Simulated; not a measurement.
# KHoOs2, PBE: a self-consistent calculation at fixed positions

Program: an electronic-structure code (development build), plane waves with its own PAW datasets. The cell is a known structure type with other elements put in, at an estimated volume. It was generated, and needn't be a real material.

## Input

Lengths are in Å, energies in eV and positions fractional. Keys for the starting density, mixing and convergence are left out.

```yaml
crystal:
  lattice:
    - [3.78170057, 0.0, 0.0]
    - [-1.89084979, 3.27504989, 0.0]
    - [-1.89084979, 1.0916833, 6.8778222]
  atoms:
    - { symbol: K, position: [0.0, 0.0, 0.0] }
    - { symbol: Ho, position: [0.5, 0.5, 0.5] }
    - { symbol: Os, position: [0.2343, 0.7657, 0.7029] }
    - { symbol: Os, position: [0.7657, 0.2343, 0.2971] }
kpoints:
  mp_grid: { grid: [6, 6, 3], shift: [0.0, 0.0, 0.0] }
magnetization:
  spin_polarized: true
scf:
  occupations: { method: fermi_dirac, width: 0.0109 }
hamiltonian:
  pseudopotentials: { kind: paw }
  xc: pbe
basis:
  ecutwfc: 420
```

## Result

- Free energy: -35617.9561 eV per cell, -8904.4890 eV per atom (its zero depends on the PAW datasets)
- Energy extrapolated to zero smearing: -35617.9546 eV per cell
- Valence electrons: 62
- k-points at the start of the run: 34
- Spin: collinear
- Total spin moment of the cell: about -6.4 μB

Electrons near each atom are the smooth valence density's integral over a sphere (radii in Å: K 1.40, Ho 1.40, Os 1.40). The spheres may overlap, only waves up to 11 Å⁻¹ are summed, and the values aren't ionic charges. The spin moments are the program's own, from other spheres that don't overlap.

| Atom | Electrons | Spin moment, μB |
|---|---|---|
| K 1 | 8.07 | -0.07 |
| Ho 2 | 19.67 | -3.80 |
| Os 3 | 14.83 | -1.01 |
| Os 4 | 14.83 | -1.01 |

Long-wave Fourier components of the smooth valence density, as its integral over the cell times exp(-iG·r), in electrons:

| h k l | d, Å | Re | Im |
|---|---|---|---|
| 0 0 1 | 6.878 | -19.5 | 0.00 |
| 0 0 2 | 3.439 | 3.26 | 0.00 |
| 0 1 0 | 3.235 | -6.87 | 0.00 |
| 1 0 0 | 3.235 | -6.87 | 0.00 |
| 1 -1 -1 | 3.235 | -6.87 | 0.00 |
| 0 1 1 | 3.122 | 0.55 | 0.00 |
| 1 0 -1 | 3.122 | 0.55 | 0.00 |
| 1 -1 0 | 3.122 | 0.55 | 0.00 |
| 0 1 -1 | 2.765 | 32.7 | 0.00 |
| 1 0 1 | 2.765 | 32.7 | 0.00 |
| 1 -1 -2 | 2.765 | 32.7 | 0.00 |
| 0 1 2 | 2.565 | -0.34 | 0.00 |
| 1 0 -2 | 2.565 | -0.34 | 0.00 |
| 1 -1 1 | 2.565 | -0.34 | 0.00 |

This state isn't known to be the ground state. An open f shell has many self-consistent states, and a run often ends in a higher one.
